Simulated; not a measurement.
# Se4Cm2, a composed functional: a self-consistent calculation at fixed positions

Program: an electronic-structure code (development build), plane waves with its own PAW datasets. The cell is a known structure type with other elements put in, at an estimated volume. It was generated, and needn't be a real material.

## Input

Lengths are in Å, energies in eV and positions fractional. Keys for the starting density, mixing and convergence are left out.

```yaml
crystal:
  lattice:
    - [4.085263, 0.0, 0.0]
    - [0.0, 4.085263, 0.0]
    - [0.0, 0.0, 8.334936]
  atoms:
    - { symbol: Se, position: [0.0, 0.0, 0.0] }
    - { symbol: Se, position: [0.5, 0.5, 0.0] }
    - { symbol: Se, position: [0.5, 0.0, 0.63] }
    - { symbol: Se, position: [0.0, 0.5, 0.37] }
    - { symbol: Cm, position: [0.5, 0.0, 0.27] }
    - { symbol: Cm, position: [0.0, 0.5, 0.73] }
kpoints:
  mp_grid: { grid: [3, 3, 1], shift: [0, 0, 0] }
magnetization:
  spin_polarized: false
scf:
  occupations: { method: fermi_dirac }
hamiltonian:
  pseudopotentials: { kind: paw }
  xc: { exchange: pbe, correlation: pbe, exx: { coeff: 0.382 } }
basis:
  ecutwfc: 420
```

## Result

The hybrid ran on the mesh above. Its free energy and density were then corrected to a 5×5×2 mesh, by adding the change that a PBE run showed between the two meshes.

- Free energy: -54248.6772 eV per cell, -9041.4462 eV per atom (its zero depends on the PAW datasets)
- Valence electrons: 100
- Spin: not polarised

Electrons near each atom are the smooth valence density's integral over a sphere (radii in Å: Se 1.40, Cm 1.40). The spheres may overlap, only waves up to 11 Å⁻¹ are summed, and the values aren't ionic charges.

| Atom | Electrons |
|---|---|
| Se 1 | 14.96 |
| Se 2 | 14.96 |
| Se 3 | 15.14 |
| Se 4 | 15.14 |
| Cm 5 | 15.35 |
| Cm 6 | 15.35 |

Long-wave Fourier components of the smooth valence density, as its integral over the cell times exp(-iG·r), in electrons:

| h k l | d, Å | Re | Im |
|---|---|---|---|
| 0 0 1 | 8.335 | 5.33 | 0.00 |
| 0 0 2 | 4.168 | -0.20 | 0.00 |
| 1 0 0 | 4.085 | 0.00 | -0.02 |
| 0 1 1 | 3.668 | 0.00 | -4.77 |
| 0 1 -1 | 3.668 | 0.00 | 4.77 |
| 1 0 1 | 3.668 | 0.00 | 4.77 |
| 1 0 -1 | 3.668 | 0.00 | -4.74 |
| 0 1 2 | 2.917 | 0.01 | -16.8 |
| 0 1 -2 | 2.917 | -0.01 | 16.8 |
| 1 0 2 | 2.917 | 0.00 | 16.9 |
| 1 0 -2 | 2.917 | 0.00 | -16.9 |
| 1 1 0 | 2.889 | -18.6 | -0.01 |
| 1 -1 0 | 2.889 | -18.6 | 0.01 |
| 0 0 3 | 2.778 | 42.7 | 0.00 |

This state isn't known to be the ground state.
